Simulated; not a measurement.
# HoS2Na, PBE: a self-consistent calculation at fixed positions

Program: an electronic-structure code (development build), plane waves with its own PAW datasets. The cell matches entry 4030529 of the Crystallography Open Database, at 1.031 times its volume per atom.

## Input

Lengths are in Å, energies in eV and positions fractional. Keys for the starting density, mixing and convergence are left out.

```yaml
crystal:
  lattice:
    - [1.997227, 3.459298, 0.0]
    - [-1.997227, 3.459298, 0.0]
    - [0.0, -2.306195, 6.679346]
  atoms:
    - { symbol: Ho, position: [0.0, 0.0, 0.0] }
    - { symbol: S, position: [0.25749, 0.25749, 0.77247] }
    - { symbol: S, position: [0.74251, 0.74251, 0.22753] }
    - { symbol: Na, position: [0.5, 0.5, 0.5] }
kpoints:
  mp_grid: { grid: [5, 5, 3], shift: [0.5, 0.5, 0.5] }
magnetization:
  spin_polarized: false
scf:
  occupations: { method: fermi_dirac }
  lower_state_search: "off"
hamiltonian:
  pseudopotentials: { kind: paw }
  xc: pbe
basis:
  ecutwfc: 420
```

## Result

- Free energy: -14614.2174 eV per cell, -3653.5543 eV per atom (its zero depends on the PAW datasets)
- Energy extrapolated to zero smearing: -14613.8772 eV per cell
- Valence electrons: 42
- k-points at the start of the run: 24
- Spin: not polarised

Electrons near each atom are the smooth valence density's integral over a sphere (radii in Å: Ho 1.40, S 1.32, Na 1.40). The spheres may overlap, only waves up to 11 Å⁻¹ are summed, and the values aren't ionic charges.

| Atom | Electrons |
|---|---|
| Ho 1 | 18.89 |
| S 2 | 5.34 |
| S 3 | 5.34 |
| Na 4 | 8.24 |

Long-wave Fourier components of the smooth valence density, as its integral over the cell times exp(-iG·r), in electrons:

| h k l | d, Å | Re | Im |
|---|---|---|---|
| 0 0 1 | 6.679 | 12.0 | 0.00 |
| 0 1 0 | 3.409 | 7.33 | 0.00 |
| 1 0 0 | 3.409 | 7.33 | 0.00 |
| 1 1 -1 | 3.409 | 7.33 | 0.00 |
| 0 0 2 | 3.340 | 15.3 | 0.00 |
| 0 1 -1 | 3.270 | 15.0 | 0.00 |
| 1 0 -1 | 3.270 | 15.0 | 0.00 |
| 1 1 0 | 3.270 | 15.0 | 0.00 |
| 0 1 1 | 2.847 | 24.3 | 0.00 |
| 1 0 1 | 2.847 | 24.3 | 0.00 |
| 1 1 -2 | 2.847 | 24.3 | 0.00 |
| 0 1 -2 | 2.619 | 5.00 | 0.00 |
| 1 0 -2 | 2.619 | 5.00 | 0.00 |
| 1 1 1 | 2.619 | 5.00 | 0.00 |

This state isn't known to be the ground state.
